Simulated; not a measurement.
# Mg4Li4N4, PBE: a self-consistent calculation at fixed positions

Program: an electronic-structure code (development build), plane waves with its own PAW datasets. The cell is strained, with displaced atoms. It was generated, and needn't be a real material.

## Input

Lengths are in Å, energies in eV and positions fractional. Keys for the starting density, mixing and convergence are left out.

```yaml
crystal:
  lattice:
    - [7.335745, -0.008914, 0.051693]
    - [-0.004367, 3.450235, -0.042419]
    - [0.036209, -0.060651, 5.149245]
  atoms:
    - { symbol: Mg, position: [0.133972, 0.22714, 0.062127] }
    - { symbol: Mg, position: [0.363218, 0.679605, 0.506912] }
    - { symbol: Mg, position: [0.65488, 0.269282, 0.531073] }
    - { symbol: Mg, position: [0.850762, 0.761886, 0.961075] }
    - { symbol: Li, position: [0.105924, 0.232148, 0.510484] }
    - { symbol: Li, position: [0.407173, 0.744591, 0.035019] }
    - { symbol: Li, position: [0.605685, 0.209386, 0.968412] }
    - { symbol: Li, position: [0.88083, 0.763839, 0.460932] }
    - { symbol: "N", position: [0.375384, 0.25875, 0.255859] }
    - { symbol: "N", position: [0.125835, 0.728607, 0.754131] }
    - { symbol: "N", position: [0.868072, 0.215001, 0.224196] }
    - { symbol: "N", position: [0.627277, 0.736807, 0.720211] }
kpoints:
  mp_grid: { grid: [3, 5, 4], shift: [0.0, 0.5, 0.0] }
magnetization:
  spin_polarized: false
scf:
  occupations: { method: fermi_dirac }
  lower_state_search: "off"
hamiltonian:
  pseudopotentials: { kind: paw }
  xc: pbe
basis:
  ecutwfc: 420
```

## Result

- Free energy: -10055.9135 eV per cell, -837.9928 eV per atom (its zero depends on the PAW datasets)
- Energy extrapolated to zero smearing: -10055.9135 eV per cell
- Valence electrons: 72
- k-points at the start of the run: 31
- Spin: not polarised

Electrons near each atom are the smooth valence density's integral over a sphere (radii in Å: Mg 1.40, Li 1.40, N 1.02). The spheres may overlap, only waves up to 11 Å⁻¹ are summed, and the values aren't ionic charges.

| Atom | Electrons |
|---|---|
| Mg 1 | 9.44 |
| Mg 2 | 9.61 |
| Mg 3 | 9.75 |
| Mg 4 | 9.53 |
| Li 5 | 3.26 |
| Li 6 | 3.29 |
| Li 7 | 3.31 |
| Li 8 | 3.38 |
| N 9 | 4.85 |
| N 10 | 4.73 |
| N 11 | 4.83 |
| N 12 | 4.94 |

Long-wave Fourier components of the smooth valence density, as the integral over the cell of the density times exp(-iG·r), in electrons:

| h k l | d, Å | Re | Im |
|---|---|---|---|
| 1 0 0 | 7.335 | 0.02 | 1.67 |
| 0 0 1 | 5.148 | -0.92 | 0.34 |
| 1 0 1 | 4.242 | 8.90 | -1.59 |
| 1 0 -1 | 4.186 | 18.5 | 2.24 |
| 2 0 0 | 3.668 | -5.68 | 0.10 |
| 0 1 0 | 3.450 | -1.87 | -0.49 |
| 1 -1 0 | 3.124 | 4.66 | 3.29 |
| 1 1 0 | 3.119 | 3.46 | 1.67 |
| 2 0 1 | 3.007 | 13.7 | -0.23 |
| 2 0 -1 | 2.967 | -10.8 | 1.14 |
| 0 1 -1 | 2.898 | 21.1 | 1.73 |
| 0 1 1 | 2.834 | -9.79 | -1.77 |
| 1 -1 1 | 2.704 | 16.3 | -4.30 |
| 1 1 -1 | 2.686 | -13.8 | -2.44 |

This state isn't known to be the ground state.
